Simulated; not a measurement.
# Au2Br6Cr2, PBE: a self-consistent calculation at fixed positions

Program: an electronic-structure code (development build), plane waves with its own PAW datasets. The cell is disordered. It was generated, and needn't be a real material.

## Input

Lengths are in Å, energies in eV and positions fractional. Keys for the starting density, mixing and convergence are left out.

```yaml
crystal:
  lattice:
    - [7.198316, -0.342531, -1.449917]
    - [-0.384639, 6.371103, 0.132232]
    - [0.421453, 0.149761, 6.522219]
  atoms:
    - { symbol: Au, position: [0.832815, 0.69407, 0.220341] }
    - { symbol: Au, position: [0.240865, 0.760696, 0.501702] }
    - { symbol: Br, position: [0.498859, 0.422352, 0.397952] }
    - { symbol: Br, position: [0.090679, 0.343452, 0.123973] }
    - { symbol: Br, position: [0.722012, 0.04676, 0.828121] }
    - { symbol: Br, position: [0.128006, 0.914149, 0.946966] }
    - { symbol: Br, position: [0.157956, 0.22639, 0.583804] }
    - { symbol: Br, position: [0.508346, 0.998056, 0.200508] }
    - { symbol: Cr, position: [0.479536, 0.454955, 0.906357] }
    - { symbol: Cr, position: [0.878517, 0.533152, 0.710821] }
kpoints:
  mp_grid: { grid: [3, 3, 3], shift: [0.0, 0.5, 0.0] }
magnetization:
  spin_polarized: false
scf:
  occupations: { method: fermi_dirac }
  lower_state_search: "off"
hamiltonian:
  pseudopotentials: { kind: paw }
  xc: pbe
basis:
  ecutwfc: 420
```

## Result

- Free energy: -49742.0838 eV per cell, -4974.2084 eV per atom (its zero depends on the PAW datasets)
- Energy extrapolated to zero smearing: -49741.6295 eV per cell
- Valence electrons: 108
- k-points at the start of the run: 14
- Spin: not polarised

Electrons near each atom are the smooth valence density's integral over a sphere (radii in Å: Au 1.40, Br 1.40, Cr 1.40). The spheres may overlap, only waves up to 11 Å⁻¹ are summed, and the values aren't ionic charges.

| Atom | Electrons |
|---|---|
| Au 1 | 17.50 |
| Au 2 | 17.49 |
| Br 3 | 5.87 |
| Br 4 | 5.90 |
| Br 5 | 5.88 |
| Br 6 | 5.86 |
| Br 7 | 5.89 |
| Br 8 | 5.89 |
| Cr 9 | 12.43 |
| Cr 10 | 12.44 |

Long-wave Fourier components of the smooth valence density, as its integral over the cell times exp(-iG·r), in electrons:

| h k l | d, Å | Re | Im |
|---|---|---|---|
| 1 0 0 | 7.243 | 5.68 | -1.43 |
| 0 0 1 | 6.476 | -2.05 | -0.62 |
| 0 1 0 | 6.344 | -19.9 | 20.0 |
| 1 0 -1 | 5.177 | -8.84 | 15.3 |
| 1 -1 0 | 5.043 | 2.04 | -20.6 |
| 0 1 1 | 4.590 | 12.1 | -17.1 |
| 1 1 0 | 4.541 | -2.37 | 1.86 |
| 1 0 1 | 4.541 | -1.31 | 15.6 |
| 0 1 -1 | 4.476 | -12.1 | -4.99 |
| 1 -1 -1 | 4.213 | 20.8 | 8.48 |
| 1 1 -1 | 3.836 | -10.1 | -8.93 |
| 1 -1 1 | 3.780 | 16.4 | -5.14 |
| 2 0 0 | 3.622 | -5.98 | 10.5 |
| 1 1 1 | 3.611 | -2.58 | 19.8 |

This state isn't known to be the ground state.
